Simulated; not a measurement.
# BaAg2Hf2, r2SCAN: a self-consistent calculation at fixed positions

Program: an electronic-structure code (development build), plane waves with its own PAW datasets. The cell is a known structure type with other elements put in, at an estimated volume, with no exact symmetry. It was generated, and needn't be a real material.

## Input

Lengths are in Å, energies in eV and positions fractional. Keys for the starting density, mixing and convergence are left out.

```yaml
crystal:
  lattice:
    - [-0.01455244, 4.6614399, -0.03249921]
    - [4.66412164, -0.01455244, -0.02860585]
    - [2.35853486, 2.36178648, -5.37713919]
  atoms:
    - { symbol: Ba, position: [0.010312, 0.022985, 0.989976] }
    - { symbol: Ag, position: [0.727609, 0.249728, 0.519156] }
    - { symbol: Ag, position: [0.268697, 0.755947, 0.475286] }
    - { symbol: Hf, position: [0.338961, 0.378204, 0.251932] }
    - { symbol: Hf, position: [0.627687, 0.621263, 0.739754] }
kpoints:
  mp_grid: { grid: [4, 4, 4], shift: [0.0, 0.5, 0.0] }
magnetization:
  spin_polarized: false
scf:
  occupations: { method: fermi_dirac, width: 0.0532 }
  lower_state_search: "off"
hamiltonian:
  pseudopotentials: { kind: paw }
  xc: r2scan
basis:
  ecutwfc: 500
```

## Result

- Free energy: -52634.8775 eV per cell, -10526.9755 eV per atom (its zero depends on the PAW datasets)
- Energy extrapolated to zero smearing: -52634.8499 eV per cell
- Valence electrons: 100
- k-points at the start of the run: 32
- Spin: not polarised

Electrons near each atom are the smooth valence density's integral over a sphere (radii in Å: Ba 1.40, Ag 1.40, Hf 1.40). The spheres may overlap, only waves up to 11 Å⁻¹ are summed, and the values aren't ionic charges.

| Atom | Electrons |
|---|---|
| Ba 1 | 7.47 |
| Ag 2 | 18.43 |
| Ag 3 | 18.42 |
| Hf 4 | 24.12 |
| Hf 5 | 24.13 |

Long-wave Fourier components of the smooth valence density, as its integral over the cell times exp(-iG·r), in electrons:

| h k l | d, Å | Re | Im |
|---|---|---|---|
| 0 0 1 | 5.346 | -27.5 | -0.18 |
| 1 0 1 | 4.295 | -26.3 | -4.18 |
| 0 1 1 | 4.295 | -18.5 | -1.23 |
| 0 1 0 | 4.255 | -24.0 | -0.86 |
| 1 0 0 | 4.251 | -23.9 | -3.09 |
| 1 -1 0 | 3.307 | 13.6 | 3.30 |
| 1 1 1 | 3.286 | 13.5 | 4.02 |
| 1 0 2 | 2.851 | 28.9 | 3.86 |
| 0 1 2 | 2.849 | 22.6 | 1.22 |
| 1 1 2 | 2.824 | 27.6 | 0.58 |
| 0 1 -1 | 2.815 | 22.9 | -1.07 |
| 1 -1 1 | 2.814 | 30.3 | 1.99 |
| 1 0 -1 | 2.812 | 36.0 | 1.67 |
| 1 -1 -1 | 2.811 | 20.2 | -0.14 |

This state isn't known to be the ground state.
